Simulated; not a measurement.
# Ba2K2F12, a composed functional: a self-consistent calculation at fixed positions

Program: an electronic-structure code (development build), plane waves with its own PAW datasets. The cell is a slab in vacuum. It was generated, and needn't be a real material.

## Input

Lengths are in Å, energies in eV and positions fractional. Keys for the starting density, mixing and convergence are left out.

```yaml
crystal:
  lattice:
    - [7.337634, 0.0, 0.0]
    - [-2.795987, -6.77714, 0.0]
    - [0.0, 0.0, 22.06499376]
  atoms:
    - { symbol: Ba, position: [0.740753, 0.255717, 0.50026178] }
    - { symbol: Ba, position: [0.283785, 0.779898, 0.47543196] }
    - { symbol: K, position: [0.995983, 0.475596, 0.61477442] }
    - { symbol: K, position: [0.504167, 0.98166, 0.61395852] }
    - { symbol: F, position: [0.575068, 0.397496, 0.58630635] }
    - { symbol: F, position: [0.955629, 0.075336, 0.57529047] }
    - { symbol: F, position: [0.441275, 0.561893, 0.38522558] }
    - { symbol: F, position: [0.07553, 0.928901, 0.385891] }
    - { symbol: F, position: [0.910448, 0.671163, 0.54879122] }
    - { symbol: F, position: [0.618135, 0.840771, 0.55158301] }
    - { symbol: F, position: [0.647038, 0.891999, 0.41802006] }
    - { symbol: F, position: [0.800065, 0.569656, 0.41369679] }
    - { symbol: F, position: [0.063306, 0.284995, 0.4177238] }
    - { symbol: F, position: [0.438167, 0.157271, 0.41199993] }
    - { symbol: F, position: [0.340307, 0.106562, 0.55309725] }
    - { symbol: F, position: [0.179024, 0.432518, 0.55465538] }
kpoints:
  mp_grid: { grid: [3, 3, 1], shift: [0.0, 0.0, 0.0] }
magnetization:
  spin_polarized: false
scf:
  occupations: { method: fermi_dirac, width: 0.0126 }
  lower_state_search: "off"
hamiltonian:
  pseudopotentials: { kind: paw }
  xc: { exchange: { pbe: 0.4, b88: 0.6 }, correlation: pbe }
efield:
  axis: 3
  dipole_correction: true
  amplitude: -0.286
basis:
  ecutwfc: 420
```

## Result

- Free energy: -24707.7014 eV per cell, -1544.2313 eV per atom (its zero depends on the PAW datasets)
- Energy extrapolated to zero smearing: -24707.6774 eV per cell
- Valence electrons: 122
- k-points at the start of the run: 5
- Spin: not polarised

Electrons near each atom are the smooth valence density's integral over a sphere (radii in Å: Ba 1.40, K 1.40, F 0.96). The spheres may overlap, only waves up to 11 Å⁻¹ are summed, and the values aren't ionic charges.

| Atom | Electrons |
|---|---|
| Ba 1 | 7.28 |
| Ba 2 | 7.26 |
| K 3 | 8.17 |
| K 4 | 8.11 |
| F 5 | 6.51 |
| F 6 | 6.46 |
| F 7 | 6.32 |
| F 8 | 6.33 |
| F 9 | 6.56 |
| F 10 | 6.62 |
| F 11 | 6.42 |
| F 12 | 6.39 |
| F 13 | 6.39 |
| F 14 | 6.44 |
| F 15 | 6.58 |
| F 16 | 6.64 |

Long-wave Fourier components of the smooth valence density, as its integral over the cell times exp(-iG·r), in electrons:

| h k l | d, Å | Re | Im |
|---|---|---|---|
| 0 0 1 | 22.065 | -106 | 2.41 |
| 0 0 2 | 11.033 | 64.3 | -5.04 |
| 0 0 3 | 7.355 | -14.0 | 8.22 |
| 1 0 0 | 6.783 | -3.83 | 3.12 |
| 0 1 0 | 6.777 | 2.58 | -2.71 |
| 1 0 1 | 6.484 | 0.46 | -1.73 |
| 1 0 -1 | 6.484 | 5.90 | -4.51 |
| 0 1 1 | 6.478 | 1.86 | 1.51 |
| 0 1 -1 | 6.478 | -7.03 | 3.53 |
| 1 -1 0 | 6.096 | -8.89 | -0.69 |
| 1 -1 1 | 5.875 | 7.16 | -9.71 |
| 1 -1 -1 | 5.875 | 9.47 | 10.7 |
| 1 0 2 | 5.778 | 2.27 | 0.49 |
| 1 0 -2 | 5.778 | -5.30 | 5.34 |

This state isn't known to be the ground state.
